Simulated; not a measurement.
# F8Bi2Na6, PBE: a self-consistent calculation at fixed positions

Program: an electronic-structure code (development build), plane waves with its own PAW datasets. The cell is a known structure type with other elements put in, at an estimated volume. It was generated, and needn't be a real material.

## Input

Lengths are in Å, energies in eV and positions fractional. Keys for the starting density, mixing and convergence are left out.

```yaml
crystal:
  lattice:
    - [6.032521, 0.0, 0.0]
    - [0.0, 6.880218, 0.0]
    - [-1.969658, 0.0, 5.470924]
  atoms:
    - { symbol: F, position: [0.203, 0.103, 0.0] }
    - { symbol: F, position: [0.797, 0.103, 0.5] }
    - { symbol: F, position: [0.797, 0.897, 0.0] }
    - { symbol: F, position: [0.203, 0.897, 0.5] }
    - { symbol: Bi, position: [0.0, 0.136, 0.25] }
    - { symbol: Bi, position: [0.0, 0.864, 0.75] }
    - { symbol: F, position: [0.232, 0.342, 0.471] }
    - { symbol: F, position: [0.768, 0.342, 0.029] }
    - { symbol: F, position: [0.768, 0.658, 0.529] }
    - { symbol: F, position: [0.232, 0.658, 0.971] }
    - { symbol: Na, position: [0.0, 0.619, 0.25] }
    - { symbol: Na, position: [0.0, 0.381, 0.75] }
    - { symbol: Na, position: [0.5, 0.874, 0.25] }
    - { symbol: Na, position: [0.5, 0.126, 0.75] }
    - { symbol: Na, position: [0.5, 0.394, 0.25] }
    - { symbol: Na, position: [0.5, 0.606, 0.75] }
kpoints:
  mp_grid: { grid: [3, 3, 4], shift: [0.0, 0.0, 0.5] }
magnetization:
  spin_polarized: false
scf:
  occupations: { method: fermi_dirac }
  lower_state_search: "off"
hamiltonian:
  pseudopotentials: { kind: paw }
  xc: pbe
basis:
  ecutwfc: 420
```

## Result

- Free energy: -40180.8711 eV per cell, -2511.3044 eV per atom (its zero depends on the PAW datasets)
- Energy extrapolated to zero smearing: -40180.8103 eV per cell
- Valence electrons: 140
- k-points at the start of the run: 12
- Spin: not polarised

Electrons near each atom are the smooth valence density's integral over a sphere (radii in Å: F 0.96, Bi 1.40, Na 1.40). The spheres may overlap, only waves up to 11 Å⁻¹ are summed, and the values aren't ionic charges.

| Atom | Electrons |
|---|---|
| F 1 | 6.75 |
| F 2 | 6.75 |
| F 3 | 6.75 |
| F 4 | 6.75 |
| Bi 5 | 13.08 |
| Bi 6 | 13.08 |
| F 7 | 6.75 |
| F 8 | 6.75 |
| F 9 | 6.75 |
| F 10 | 6.75 |
| Na 11 | 8.37 |
| Na 12 | 8.37 |
| Na 13 | 8.35 |
| Na 14 | 8.35 |
| Na 15 | 8.34 |
| Na 16 | 8.34 |

Long-wave Fourier components of the smooth valence density, as its integral over the cell times exp(-iG·r), in electrons:

| h k l | d, Å | Re | Im |
|---|---|---|---|
| 0 1 0 | 6.880 | 10.1 | 0.00 |
| 1 0 0 | 5.676 | 18.7 | 0.00 |
| 1 1 0 | 4.378 | 8.46 | 0.00 |
| 1 -1 0 | 4.378 | 8.46 | 0.00 |
| 0 1 1 | 4.282 | -8.06 | 0.00 |
| 0 1 -1 | 4.282 | 8.06 | 0.00 |
| 1 1 -1 | 3.960 | 12.8 | 0.00 |
| 1 -1 -1 | 3.960 | -12.8 | 0.00 |
| 0 2 0 | 3.440 | -1.26 | 0.00 |
| 1 1 1 | 3.051 | 0.72 | 0.00 |
| 1 -1 1 | 3.051 | -0.72 | 0.00 |
| 1 2 0 | 2.942 | -3.30 | 0.00 |
| 1 -2 0 | 2.942 | -3.30 | 0.00 |
| 0 2 1 | 2.912 | 1.19 | 0.00 |

This state isn't known to be the ground state.
